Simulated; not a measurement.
# TeIBiAg8S4, a composed functional: a self-consistent calculation at fixed positions

Program: an electronic-structure code (development build), plane waves with its own PAW datasets. The cell is a stack of two films. It was generated, and needn't be a real material.

## Input

Lengths are in Å, energies in eV and positions fractional. Keys for the starting density, mixing and convergence are left out.

```yaml
crystal:
  lattice:
    - [7.836964, -0.012806, 0.001169]
    - [-0.589761, 4.196587, 0.004176]
    - [0.001628, 0.011062, 10.942901]
  atoms:
    - { symbol: Te, position: [0.90288, 0.641453, 0.170317] }
    - { symbol: I, position: [0.591412, 0.03582, 0.155913] }
    - { symbol: Bi, position: [0.317125, 0.341411, 0.130665] }
    - { symbol: Ag, position: [0.59208, 0.447221, 0.359839] }
    - { symbol: Ag, position: [0.106759, 0.219437, 0.85395] }
    - { symbol: Ag, position: [0.650995, 0.899194, 0.528009] }
    - { symbol: Ag, position: [0.160303, 0.720235, 0.686764] }
    - { symbol: Ag, position: [0.481611, 0.100968, 0.783619] }
    - { symbol: Ag, position: [0.993049, 0.615706, 0.44475] }
    - { symbol: Ag, position: [0.786334, 0.561023, 0.74904] }
    - { symbol: Ag, position: [0.277731, 0.100998, 0.474316] }
    - { symbol: S, position: [0.259934, 0.687727, 0.911569] }
    - { symbol: S, position: [0.779115, 0.947406, 0.929479] }
    - { symbol: S, position: [0.96815, 0.162475, 0.606101] }
    - { symbol: S, position: [0.443297, 0.449008, 0.614223] }
kpoints:
  mp_grid: { grid: [3, 4, 2], shift: [0.5, 0.0, 0.0] }
magnetization:
  spin_polarized: false
scf:
  occupations: { method: fermi_dirac }
  lower_state_search: "off"
hamiltonian:
  pseudopotentials: { kind: paw }
  xc: { exchange: r2scan, correlation: pbesol }
basis:
  ecutwfc: 500
```

## Result

- Free energy: -91498.1531 eV per cell, -6099.8769 eV per atom (its zero depends on the PAW datasets)
- Energy extrapolated to zero smearing: -91498.0768 eV per cell
- Valence electrons: 224
- k-points at the start of the run: 14
- Spin: not polarised

Electrons near each atom are the smooth valence density's integral over a sphere (radii in Å: Te 1.40, I 1.40, Bi 1.40, Ag 1.40, S 1.32). The spheres may overlap, only waves up to 11 Å⁻¹ are summed, and the values aren't ionic charges.

| Atom | Electrons |
|---|---|
| Te 1 | 13.94 |
| I 2 | 15.12 |
| Bi 3 | 12.68 |
| Ag 4 | 17.97 |
| Ag 5 | 18.12 |
| Ag 6 | 17.99 |
| Ag 7 | 18.05 |
| Ag 8 | 17.98 |
| Ag 9 | 17.93 |
| Ag 10 | 17.91 |
| Ag 11 | 18.01 |
| S 12 | 5.40 |
| S 13 | 5.16 |
| S 14 | 5.27 |
| S 15 | 5.39 |

Long-wave Fourier components of the smooth valence density, as its integral over the cell times exp(-iG·r), in electrons:

| h k l | d, Å | Re | Im |
|---|---|---|---|
| 0 0 1 | 10.943 | -30.0 | 23.1 |
| 1 0 0 | 7.759 | -6.27 | 0.46 |
| 1 0 1 | 6.331 | 17.8 | 10.6 |
| 1 0 -1 | 6.328 | -13.6 | -18.3 |
| 0 0 2 | 5.471 | -13.3 | -0.22 |
| 1 0 2 | 4.473 | 8.52 | -5.34 |
| 1 0 -2 | 4.470 | 1.01 | -15.7 |
| 0 1 0 | 4.196 | -3.28 | -0.09 |
| 1 -1 0 | 3.929 | -4.85 | -38.0 |
| 0 1 1 | 3.920 | 1.44 | -5.58 |
| 0 1 -1 | 3.915 | 6.08 | -30.2 |
| 2 0 0 | 3.880 | 1.66 | -26.1 |
| 1 -1 -1 | 3.700 | 7.25 | 31.1 |
| 1 -1 1 | 3.696 | -2.78 | 9.49 |

This state isn't known to be the ground state.
